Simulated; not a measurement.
# P2Li2S8Zn2, PBE: a self-consistent calculation at fixed positions

Program: an electronic-structure code (development build), plane waves with its own PAW datasets. The cell is a slab in vacuum. It was generated, and needn't be a real material.

## Input

Lengths are in Å, energies in eV and positions fractional. Keys for the starting density, mixing and convergence are left out.

```yaml
crystal:
  lattice:
    - [5.835037, 0.0, 0.0]
    - [0.131139, -5.892879, 0.0]
    - [0.0, 0.0, 25.15478509]
  atoms:
    - { symbol: P, position: [0.695671, 0.196635, 0.48203726] }
    - { symbol: P, position: [0.186658, 0.711983, 0.66209212] }
    - { symbol: Li, position: [0.696748, 0.697709, 0.38968678] }
    - { symbol: Li, position: [0.190942, 0.210645, 0.57159719] }
    - { symbol: S, position: [0.977067, 0.478579, 0.33790788] }
    - { symbol: S, position: [0.496344, 0.983203, 0.52522652] }
    - { symbol: S, position: [0.474413, 0.425817, 0.43890847] }
    - { symbol: S, position: [0.976155, 0.921595, 0.61924264] }
    - { symbol: S, position: [0.41193, 0.928551, 0.34329568] }
    - { symbol: S, position: [0.901023, 0.423063, 0.52379164] }
    - { symbol: S, position: [0.920967, 0.992822, 0.43943303] }
    - { symbol: S, position: [0.404438, 0.512688, 0.62176921] }
    - { symbol: Zn, position: [0.191867, 0.197567, 0.39004103] }
    - { symbol: Zn, position: [0.700258, 0.711678, 0.57482714] }
kpoints:
  mp_grid: { grid: [3, 3, 1], shift: [0.0, 0.5, 0.0] }
magnetization:
  spin_polarized: false
scf:
  occupations: { method: fermi_dirac }
  lower_state_search: "off"
hamiltonian:
  pseudopotentials: { kind: paw }
  xc: pbe
efield:
  axis: 3
  dipole_correction: true
  amplitude: 0.203
basis:
  ecutwfc: 420
```

## Result

- Free energy: -15779.2812 eV per cell, -1127.0915 eV per atom (its zero depends on the PAW datasets)
- Energy extrapolated to zero smearing: -15779.1298 eV per cell
- Valence electrons: 88
- k-points at the start of the run: 5
- Spin: not polarised

Electrons near each atom are the smooth valence density's integral over a sphere (radii in Å: P 1.39, Li 1.40, S 1.32, Zn 1.40). The spheres may overlap, only waves up to 11 Å⁻¹ are summed, and the values aren't ionic charges.

| Atom | Electrons |
|---|---|
| P 1 | 5.36 |
| P 2 | 4.80 |
| Li 3 | 2.80 |
| Li 4 | 2.75 |
| S 5 | 4.97 |
| S 6 | 5.47 |
| S 7 | 5.33 |
| S 8 | 5.48 |
| S 9 | 5.01 |
| S 10 | 5.41 |
| S 11 | 5.42 |
| S 12 | 5.49 |
| Zn 13 | 11.27 |
| Zn 14 | 11.30 |

Long-wave Fourier components of the smooth valence density, as its integral over the cell times exp(-iG·r), in electrons:

| h k l | d, Å | Re | Im |
|---|---|---|---|
| 0 0 1 | 25.155 | -69.9 | -3.75 |
| 0 0 2 | 12.577 | 28.8 | 2.98 |
| 0 0 3 | 8.385 | 8.08 | 2.21 |
| 0 0 4 | 6.289 | -22.7 | -7.54 |
| 0 1 0 | 5.893 | 1.06 | 0.81 |
| 1 0 0 | 5.834 | 0.89 | 0.60 |
| 0 1 1 | 5.737 | -14.6 | -2.30 |
| 0 1 -1 | 5.737 | 11.5 | 4.64 |
| 1 0 1 | 5.683 | -4.42 | -6.03 |
| 1 0 -1 | 5.683 | 5.90 | -2.50 |
| 0 1 2 | 5.336 | 21.8 | 0.59 |
| 0 1 -2 | 5.336 | -17.4 | -10.3 |
| 1 0 2 | 5.292 | 5.53 | 14.7 |
| 1 0 -2 | 5.292 | -13.5 | 8.73 |

This state isn't known to be the ground state.
